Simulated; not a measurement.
# V2O6Sr2, PBE +U: a self-consistent calculation at fixed positions

Program: an electronic-structure code (development build), plane waves with its own PAW datasets. The cell is a known structure type with other elements put in, at an estimated volume. It was generated, and needn't be a real material.

## Input

Lengths are in Å, energies in eV and positions fractional. Keys for the starting density, mixing and convergence are left out.

```yaml
crystal:
  lattice:
    - [3.97763346, 0.0, 0.0]
    - [0.0, 3.97763346, 0.0]
    - [0.0, 0.0, 7.95526692]
  atoms:
    - { symbol: V, position: [0.0, 0.0, 0.0], spin: 1.0 }
    - { symbol: V, position: [0.0, 0.0, 0.5], spin: 1.0 }
    - { symbol: O, position: [0.5, 0.0, 0.0] }
    - { symbol: O, position: [0.5, 0.0, 0.5] }
    - { symbol: O, position: [0.0, 0.5, 0.0] }
    - { symbol: O, position: [0.0, 0.5, 0.5] }
    - { symbol: O, position: [0.0, 0.0, 0.25] }
    - { symbol: O, position: [0.0, 0.0, 0.75] }
    - { symbol: Sr, position: [0.5, 0.5, 0.25] }
    - { symbol: Sr, position: [0.5, 0.5, 0.75] }
kpoints:
  mp_grid: { grid: [5, 5, 3], shift: [0.5, 0.5, 0.0] }
magnetization:
  spin_polarized: true
scf:
  occupations: { method: fermi_dirac, width: 0.0207 }
hamiltonian:
  pseudopotentials: { kind: paw }
  xc: pbe
  hubbard:
    projectors: all-electron-ortho-atomic
    sites: [{ species: V, l: d, u_eff: 3.95 }]
basis:
  ecutwfc: 420
```

## Result

- Free energy: -16322.6211 eV per cell, -1632.2621 eV per atom (its zero depends on the PAW datasets)
- Energy extrapolated to zero smearing: -16322.6211 eV per cell
- Valence electrons: 82
- k-points at the start of the run: 38 (the crystal's symmetry wasn't imposed)
- Spin: collinear
- Total spin moment of the cell: about 2.0 μB

Electrons near each atom are the smooth valence density's integral over a sphere (radii in Å: V 1.40, O 0.95, Sr 1.40). The spheres may overlap, only waves up to 11 Å⁻¹ are summed, and the values aren't ionic charges. The spin moments are the program's own, from other spheres that don't overlap.

| Atom | Electrons | Spin moment, μB |
|---|---|---|
| V 1 | 12.78 | 0.88 |
| V 2 | 12.78 | 0.88 |
| O 3 | 5.69 | -0.03 |
| O 4 | 5.69 | -0.03 |
| O 5 | 5.69 | -0.03 |
| O 6 | 5.69 | -0.03 |
| O 7 | 5.69 | -0.03 |
| O 8 | 5.69 | -0.03 |
| Sr 9 | 8.02 | 0.00 |
| Sr 10 | 8.02 | 0.00 |

Long-wave Fourier components of the smooth valence density, as its integral over the cell times exp(-iG·r), in electrons:

| h k l | d, Å | Re | Im |
|---|---|---|---|
| 0 0 2 | 3.978 | 17.2 | 0.00 |
| 0 1 0 | 3.978 | 17.3 | 0.00 |
| 1 0 0 | 3.978 | 17.3 | 0.00 |
| 0 1 2 | 2.813 | 15.3 | 0.00 |
| 0 1 -2 | 2.813 | 15.3 | 0.00 |
| 1 0 2 | 2.813 | 15.3 | 0.00 |
| 1 0 -2 | 2.813 | 15.3 | 0.00 |
| 1 1 0 | 2.813 | 15.4 | 0.00 |
| 1 -1 0 | 2.813 | 15.4 | 0.00 |
| 1 1 1 | 2.652 | 0.11 | 0.00 |
| 1 1 -1 | 2.652 | 0.11 | 0.00 |
| 1 -1 1 | 2.652 | -0.11 | 0.00 |
| 1 -1 -1 | 2.652 | -0.11 | 0.00 |
| 1 1 2 | 2.296 | -14.8 | 0.00 |

This state isn't known to be the ground state.
